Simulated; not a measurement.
# RuBRh3, PBE with spin-orbit coupling: a self-consistent calculation at fixed positions

Program: an electronic-structure code (development build), plane waves with its own PAW datasets. The cell is a known structure type with other elements put in, at an estimated volume. It was generated, and needn't be a real material.

## Input

Lengths are in Å, energies in eV and positions fractional. Keys for the starting density, mixing and convergence are left out.

```yaml
crystal:
  lattice:
    - [3.922803, 0.0, 0.0]
    - [0.0, 3.922803, 0.0]
    - [0.0, 0.0, 3.922803]
  atoms:
    - { symbol: Ru, position: [0.0, 0.0, 0.0] }
    - { symbol: B, position: [0.5, 0.5, 0.5] }
    - { symbol: Rh, position: [0.0, 0.5, 0.5] }
    - { symbol: Rh, position: [0.5, 0.0, 0.5] }
    - { symbol: Rh, position: [0.5, 0.5, 0.0] }
kpoints:
  mp_grid: { grid: [5, 5, 5], shift: [0.0, 0.0, 0.0] }
magnetization:
  noncollinear: true
  spin_orbit: true
scf:
  occupations: { method: fermi_dirac }
hamiltonian:
  pseudopotentials: { kind: paw_fr }
  xc: pbe
basis:
  ecutwfc: 420
```

## Result

- Free energy: -25248.7952 eV per cell, -5049.7590 eV per atom (its zero depends on the PAW datasets)
- Energy extrapolated to zero smearing: -25248.6947 eV per cell
- Valence electrons: 70
- k-points at the start of the run: 10
- Spin: spinor wavefunctions, with every site's spin moment under 0.01 μB

Electrons near each atom are the smooth valence density's integral over a sphere (radii in Å: Ru 1.40, B 1.15, Rh 1.40). The spheres may overlap, only waves up to 11 Å⁻¹ are summed, and the values aren't ionic charges.

| Atom | Electrons |
|---|---|
| Ru 1 | 15.05 |
| B 2 | 4.24 |
| Rh 3 | 16.80 |
| Rh 4 | 16.80 |
| Rh 5 | 16.80 |

Long-wave Fourier components of the smooth valence density, as its integral over the cell times exp(-iG·r), in electrons:

| h k l | d, Å | Re | Im |
|---|---|---|---|
| 0 0 1 | 3.923 | -2.96 | 0.00 |
| 0 1 0 | 3.923 | -2.96 | 0.00 |
| 1 0 0 | 3.923 | -2.96 | 0.00 |
| 0 1 1 | 2.774 | 0.17 | 0.00 |
| 0 1 -1 | 2.774 | 0.17 | 0.00 |
| 1 0 1 | 2.774 | 0.17 | 0.00 |
| 1 0 -1 | 2.774 | 0.17 | 0.00 |
| 1 1 0 | 2.774 | 0.17 | 0.00 |
| 1 -1 0 | 2.774 | 0.17 | 0.00 |
| 1 1 1 | 2.265 | 29.9 | 0.00 |
| 1 1 -1 | 2.265 | 29.9 | 0.00 |
| 1 -1 1 | 2.265 | 29.9 | 0.00 |
| 1 -1 -1 | 2.265 | 29.9 | 0.00 |
| 0 0 2 | 1.961 | 25.4 | 0.00 |

This state isn't known to be the ground state.
